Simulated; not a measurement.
# Mg8Ce2, a composed functional: a self-consistent calculation at fixed positions

Program: an electronic-structure code (development build), plane waves with its own PAW datasets. The cell is a known structure type with other elements put in, then strained and with its atoms displaced. It was generated, and needn't be a real material.

## Input

Lengths are in Å, energies in eV and positions fractional. Keys for the starting density, mixing and convergence are left out.

```yaml
crystal:
  lattice:
    - [0.01609, 4.552161, 0.041507]
    - [5.292816, -2.257426, -0.039379]
    - [-1.375784, 2.198724, -8.142666]
  atoms:
    - { symbol: Mg, position: [0.384487, 0.245342, 0.459074] }
    - { symbol: Mg, position: [0.607077, 0.76136, 0.556673] }
    - { symbol: Mg, position: [0.167225, 0.260618, 0.957662] }
    - { symbol: Mg, position: [0.884059, 0.75759, 0.034963] }
    - { symbol: Mg, position: [0.126383, 0.955159, 0.69187] }
    - { symbol: Mg, position: [0.874632, 0.057994, 0.311501] }
    - { symbol: Mg, position: [0.54162, 0.223759, 0.114537] }
    - { symbol: Mg, position: [0.44165, 0.772685, 0.906475] }
    - { symbol: Ce, position: [0.186941, 0.664165, 0.281992] }
    - { symbol: Ce, position: [0.837682, 0.329957, 0.698578] }
kpoints:
  mp_grid: { grid: [4, 4, 3], shift: [0.5, 0.0, 0.5] }
magnetization:
  spin_polarized: false
scf:
  occupations: { method: fermi_dirac, width: 0.0136 }
  lower_state_search: standard
hamiltonian:
  pseudopotentials: { kind: paw }
  xc: { exchange: r2scan, correlation: pbesol }
basis:
  ecutwfc: 500
```

## Result

- Free energy: -28621.8054 eV per cell, -2862.1805 eV per atom (its zero depends on the PAW datasets)
- Energy extrapolated to zero smearing: -28621.8008 eV per cell
- Valence electrons: 104
- k-points at the start of the run: 24
- Spin: not polarised

Electrons near each atom are the smooth valence density's integral over a sphere (radii in Å: Mg 1.40, Ce 1.40). The spheres may overlap, only waves up to 11 Å⁻¹ are summed, and the values aren't ionic charges.

| Atom | Electrons |
|---|---|
| Mg 1 | 9.25 |
| Mg 2 | 9.19 |
| Mg 3 | 9.21 |
| Mg 4 | 9.23 |
| Mg 5 | 9.30 |
| Mg 6 | 9.26 |
| Mg 7 | 9.14 |
| Mg 8 | 9.19 |
| Ce 9 | 9.40 |
| Ce 10 | 9.43 |

Long-wave Fourier components of the smooth valence density, as its integral over the cell times exp(-iG·r), in electrons:

| h k l | d, Å | Re | Im |
|---|---|---|---|
| 0 0 1 | 8.167 | 2.93 | 0.07 |
| 0 1 0 | 5.229 | 11.4 | -0.83 |
| 0 1 -1 | 4.773 | 0.11 | 1.94 |
| 1 0 0 | 4.131 | -0.02 | -3.34 |
| 0 1 1 | 4.109 | -6.61 | 2.35 |
| 1 -1 1 | 4.086 | -3.14 | -0.24 |
| 0 0 2 | 4.084 | 7.98 | -2.45 |
| 1 -1 0 | 3.992 | 8.49 | 0.47 |
| 1 0 1 | 3.972 | 5.56 | -1.73 |
| 0 1 -2 | 3.509 | -4.47 | 1.55 |
| 1 0 -1 | 3.455 | 0.24 | -3.05 |
| 1 -1 2 | 3.390 | 0.35 | 0.26 |
| 1 -1 -1 | 3.234 | -1.63 | -2.95 |
| 1 0 2 | 3.192 | -3.77 | -0.95 |

This state isn't known to be the ground state.
